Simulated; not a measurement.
# Zr3In2Br2O5, PBE: a self-consistent calculation at fixed positions

Program: an electronic-structure code (development build), plane waves with its own PAW datasets. The cell is a known structure type with other elements put in, then strained and with its atoms displaced. It was generated, and needn't be a real material.

## Input

Lengths are in Å, energies in eV and positions fractional. Keys for the starting density, mixing and convergence are left out.

```yaml
crystal:
  lattice:
    - [-0.008067, 3.737469, -0.053372]
    - [3.847061, -0.008067, -0.027085]
    - [2.001796, 2.026871, -11.393324]
  atoms:
    - { symbol: Zr, position: [0.462676, 0.501038, 0.985857] }
    - { symbol: Zr, position: [0.330238, 0.368973, 0.32148] }
    - { symbol: Zr, position: [0.705144, 0.676986, 0.706288] }
    - { symbol: In, position: [0.081534, 0.070674, 0.84474] }
    - { symbol: In, position: [0.914434, 0.970846, 0.136861] }
    - { symbol: Br, position: [0.187412, 0.165405, 0.596121] }
    - { symbol: Br, position: [0.77823, 0.787622, 0.422754] }
    - { symbol: O, position: [0.563916, 0.063892, 0.818262] }
    - { symbol: O, position: [0.062385, 0.642134, 0.800274] }
    - { symbol: O, position: [0.383704, 0.915162, 0.173375] }
    - { symbol: O, position: [0.92012, 0.445733, 0.186858] }
    - { symbol: O, position: [0.960714, 0.996202, 0.993466] }
kpoints:
  mp_grid: { grid: [5, 5, 2], shift: [0.5, 0.5, 0.0] }
magnetization:
  spin_polarized: false
scf:
  occupations: { method: fermi_dirac }
  lower_state_search: "off"
hamiltonian:
  pseudopotentials: { kind: paw }
  xc: pbe
basis:
  ecutwfc: 420
```

## Result

- Free energy: -32139.9496 eV per cell, -2678.3291 eV per atom (its zero depends on the PAW datasets)
- Energy extrapolated to zero smearing: -32139.7708 eV per cell
- Valence electrons: 106
- k-points at the start of the run: 26
- Spin: not polarised

Electrons near each atom are the smooth valence density's integral over a sphere (radii in Å: Zr 1.40, In 1.40, Br 1.40, O 0.95). The spheres may overlap, only waves up to 11 Å⁻¹ are summed, and the values aren't ionic charges.

| Atom | Electrons |
|---|---|
| Zr 1 | 10.07 |
| Zr 2 | 9.92 |
| Zr 3 | 10.63 |
| In 4 | 13.77 |
| In 5 | 13.50 |
| Br 6 | 6.29 |
| Br 7 | 6.20 |
| O 8 | 5.96 |
| O 9 | 5.99 |
| O 10 | 5.83 |
| O 11 | 5.77 |
| O 12 | 6.22 |

Long-wave Fourier components of the smooth valence density, as its integral over the cell times exp(-iG·r), in electrons:

| h k l | d, Å | Re | Im |
|---|---|---|---|
| 0 0 1 | 11.349 | 22.3 | 3.75 |
| 0 0 2 | 5.674 | -15.0 | 2.28 |
| 0 1 1 | 3.802 | 5.08 | 3.34 |
| 0 1 0 | 3.784 | 10.0 | 2.52 |
| 0 0 3 | 3.783 | -9.57 | -5.60 |
| 1 0 1 | 3.704 | 4.37 | 1.46 |
| 1 0 0 | 3.670 | 10.3 | -0.20 |
| 0 1 2 | 3.449 | 7.24 | -5.81 |
| 0 1 -1 | 3.409 | 13.3 | -3.16 |
| 1 0 2 | 3.389 | 6.37 | -4.42 |
| 1 0 -1 | 3.313 | 8.68 | -1.05 |
| 0 1 3 | 2.956 | -8.29 | -3.55 |
| 1 0 3 | 2.926 | -3.93 | -3.11 |
| 0 1 -2 | 2.914 | -4.99 | 1.05 |

This state isn't known to be the ground state.
